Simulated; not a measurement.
# AuCrS2, PBE: a self-consistent calculation at fixed positions

Program: an electronic-structure code (development build), plane waves with its own PAW datasets. The cell is strained, with displaced atoms. It was generated, and needn't be a real material.

## Input

Lengths are in Å, energies in eV and positions fractional. Keys for the starting density, mixing and convergence are left out.

```yaml
crystal:
  lattice:
    - [1.692092, 2.92496, 0.002851]
    - [-1.690544, 2.924066, 0.002147]
    - [-1.689613, 0.980316, 6.945683]
  atoms:
    - { symbol: Au, position: [0.75013, 0.335309, 0.50836] }
    - { symbol: Cr, position: [0.339798, 0.349399, 0.991994] }
    - { symbol: S, position: [0.948481, 0.134274, 0.80945] }
    - { symbol: S, position: [0.729997, 0.55757, 0.199748] }
kpoints:
  mp_grid: { grid: [6, 6, 3], shift: [0.0, 0.0, 0.0] }
magnetization:
  spin_polarized: false
scf:
  occupations: { method: fermi_dirac }
  lower_state_search: "off"
hamiltonian:
  pseudopotentials: { kind: paw }
  xc: pbe
basis:
  ecutwfc: 420
```

## Result

- Free energy: -18331.7311 eV per cell, -4582.9328 eV per atom (its zero depends on the PAW datasets)
- Energy extrapolated to zero smearing: -18331.6465 eV per cell
- Valence electrons: 45
- k-points at the start of the run: 56
- Spin: not polarised

Electrons near each atom are the smooth valence density's integral over a sphere (radii in Å: Au 1.40, Cr 1.40, S 1.32). The spheres may overlap, only waves up to 11 Å⁻¹ are summed, and the values aren't ionic charges.

| Atom | Electrons |
|---|---|
| Au 1 | 18.20 |
| Cr 2 | 13.62 |
| S 3 | 5.83 |
| S 4 | 5.64 |

Long-wave Fourier components of the smooth valence density, as its integral over the cell times exp(-iG·r), in electrons:

| h k l | d, Å | Re | Im |
|---|---|---|---|
| 0 0 1 | 6.945 | -0.93 | 1.44 |
| 0 0 2 | 3.473 | 18.2 | -0.07 |
| 1 0 0 | 2.901 | -2.86 | 6.76 |
| 0 1 1 | 2.899 | 3.70 | 4.97 |
| 1 1 0 | 2.895 | 7.84 | -0.86 |
| 1 0 -1 | 2.819 | -5.41 | -19.7 |
| 0 1 0 | 2.818 | -11.5 | -17.6 |
| 1 1 1 | 2.817 | -13.4 | 15.5 |
| 1 0 1 | 2.554 | -2.86 | -14.5 |
| 0 1 2 | 2.553 | -8.24 | -12.8 |
| 1 1 -1 | 2.548 | -10.1 | 9.65 |
| 1 1 2 | 2.396 | 2.63 | 4.36 |
| 0 1 -1 | 2.395 | -2.32 | -0.59 |
| 1 0 -2 | 2.395 | -7.31 | 0.23 |

This state isn't known to be the ground state.
